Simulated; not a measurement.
# Ce2Pb2Au2, a composed functional: a self-consistent calculation at fixed positions

Program: an electronic-structure code (development build), plane waves with its own PAW datasets. The cell is a known structure type with other elements put in, at an estimated volume. It was generated, and needn't be a real material.

## Input

Lengths are in Å, energies in eV and positions fractional. Keys for the starting density, mixing and convergence are left out.

```yaml
crystal:
  lattice:
    - [2.440733, 4.227472, 0.0]
    - [-2.440733, 4.227472, 0.0]
    - [0.0, 0.0, 7.968139]
  atoms:
    - { symbol: Ce, position: [0.0, 0.0, 0.02326] }
    - { symbol: Ce, position: [0.0, 0.0, 0.52326] }
    - { symbol: Pb, position: [0.6667, 0.6666, 0.8014] }
    - { symbol: Pb, position: [0.3334, 0.3333, 0.3014] }
    - { symbol: Au, position: [0.6667, 0.6666, 0.22] }
    - { symbol: Au, position: [0.3334, 0.3333, 0.72] }
kpoints:
  mp_grid: { grid: [4, 4, 3], shift: [0.0, 0.0, 0.5] }
magnetization:
  spin_polarized: false
scf:
  occupations: { method: gaussian, width: 0.1498 }
  lower_state_search: "off"
hamiltonian:
  pseudopotentials: { kind: paw }
  xc:
    exchange: { pbe: { weight: 1.0, kappa: 0.524, mu: 0.2472 } }
    correlation: lyp
basis:
  ecutwfc: 420
```

## Result

- Free energy: -63335.2507 eV per cell, -10555.8751 eV per atom (its zero depends on the PAW datasets)
- Energy extrapolated to zero smearing: -63335.1230 eV per cell
- Valence electrons: 90
- k-points at the start of the run: 17
- Spin: not polarised

Electrons near each atom are the smooth valence density's integral over a sphere (radii in Å: Ce 1.40, Pb 1.40, Au 1.40). The spheres may overlap, only waves up to 11 Å⁻¹ are summed, and the values aren't ionic charges.

| Atom | Electrons |
|---|---|
| Ce 1 | 9.28 |
| Ce 2 | 9.28 |
| Pb 3 | 12.19 |
| Pb 4 | 12.19 |
| Au 5 | 17.88 |
| Au 6 | 17.88 |

Long-wave Fourier components of the smooth valence density, as its integral over the cell times exp(-iG·r), in electrons:

| h k l | d, Å | Re | Im |
|---|---|---|---|
| 0 1 0 | 4.228 | -10.6 | -0.01 |
| 1 0 0 | 4.228 | -10.6 | 0.01 |
| 1 1 0 | 4.228 | -10.6 | 0.00 |
| 0 0 2 | 3.984 | -29.2 | -2.88 |
| 0 1 1 | 3.734 | 8.47 | 9.57 |
| 0 1 -1 | 3.734 | -8.47 | 9.56 |
| 1 0 1 | 3.734 | 8.47 | 9.56 |
| 1 0 -1 | 3.734 | -8.47 | 9.57 |
| 1 1 1 | 3.734 | -8.47 | -9.56 |
| 1 1 -1 | 3.734 | 8.47 | -9.56 |
| 0 1 2 | 2.899 | 24.5 | -2.68 |
| 0 1 -2 | 2.899 | 24.5 | 2.68 |
| 1 0 2 | 2.899 | 24.5 | -2.68 |
| 1 0 -2 | 2.899 | 24.5 | 2.68 |

This state isn't known to be the ground state.
